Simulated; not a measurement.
# Co2Sb4Ag2, PBE: a self-consistent calculation at fixed positions

Program: an electronic-structure code (development build), plane waves with its own PAW datasets. The cell is a known structure type with other elements put in, then strained and with its atoms displaced. It was generated, and needn't be a real material.

## Input

Lengths are in Å, energies in eV and positions fractional. Keys for the starting density, mixing and convergence are left out.

```yaml
crystal:
  lattice:
    - [4.067531, 0.026564, -0.014229]
    - [0.026564, 4.070481, -0.005878]
    - [-0.034873, -0.014406, 9.988651]
  atoms:
    - { symbol: Co, position: [0.246032, 0.259708, 0.261878] }
    - { symbol: Co, position: [0.746097, 0.727767, 0.739296] }
    - { symbol: Sb, position: [0.234799, 0.246992, 0.807876] }
    - { symbol: Sb, position: [0.770623, 0.731537, 0.180822] }
    - { symbol: Ag, position: [0.77446, 0.253978, 0.998431] }
    - { symbol: Ag, position: [0.24092, 0.763505, 0.991452] }
    - { symbol: Sb, position: [0.7331, 0.257266, 0.50075] }
    - { symbol: Sb, position: [0.254824, 0.756587, 0.506947] }
kpoints:
  mp_grid: { grid: [5, 5, 2], shift: [0.5, 0.0, 0.5] }
magnetization:
  spin_polarized: false
scf:
  occupations: { method: fermi_dirac, width: 0.0291 }
  lower_state_search: "off"
hamiltonian:
  pseudopotentials: { kind: paw }
  xc: pbe
basis:
  ecutwfc: 420
```

## Result

- Free energy: -51366.6917 eV per cell, -6420.8365 eV per atom (its zero depends on the PAW datasets)
- Energy extrapolated to zero smearing: -51366.6776 eV per cell
- Valence electrons: 132
- k-points at the start of the run: 25
- Spin: not polarised

Electrons near each atom are the smooth valence density's integral over a sphere (radii in Å: Co 1.39, Sb 1.40, Ag 1.40). The spheres may overlap, only waves up to 11 Å⁻¹ are summed, and the values aren't ionic charges.

| Atom | Electrons |
|---|---|
| Co 1 | 16.12 |
| Co 2 | 16.17 |
| Sb 3 | 13.12 |
| Sb 4 | 13.12 |
| Ag 5 | 18.23 |
| Ag 6 | 18.23 |
| Sb 7 | 13.13 |
| Sb 8 | 13.14 |

Long-wave Fourier components of the smooth valence density, as its integral over the cell times exp(-iG·r), in electrons:

| h k l | d, Å | Re | Im |
|---|---|---|---|
| 0 0 1 | 9.988 | 16.8 | 2.24 |
| 0 0 2 | 4.994 | 9.54 | -0.08 |
| 0 1 0 | 4.070 | -3.09 | -0.22 |
| 1 0 0 | 4.067 | 4.15 | -0.24 |
| 1 0 -1 | 3.776 | 13.0 | 1.62 |
| 0 1 -1 | 3.773 | 10.1 | 0.43 |
| 0 1 1 | 3.766 | -8.81 | 0.97 |
| 1 0 1 | 3.758 | -2.25 | -0.26 |
| 0 0 3 | 3.329 | -4.40 | 1.99 |
| 1 0 -2 | 3.164 | -17.1 | 0.92 |
| 0 1 -2 | 3.159 | -12.5 | -0.25 |
| 0 1 2 | 3.151 | 20.2 | 2.03 |
| 1 0 2 | 3.143 | 17.2 | 0.76 |
| 1 1 0 | 2.896 | -0.13 | -5.08 |

This state isn't known to be the ground state.
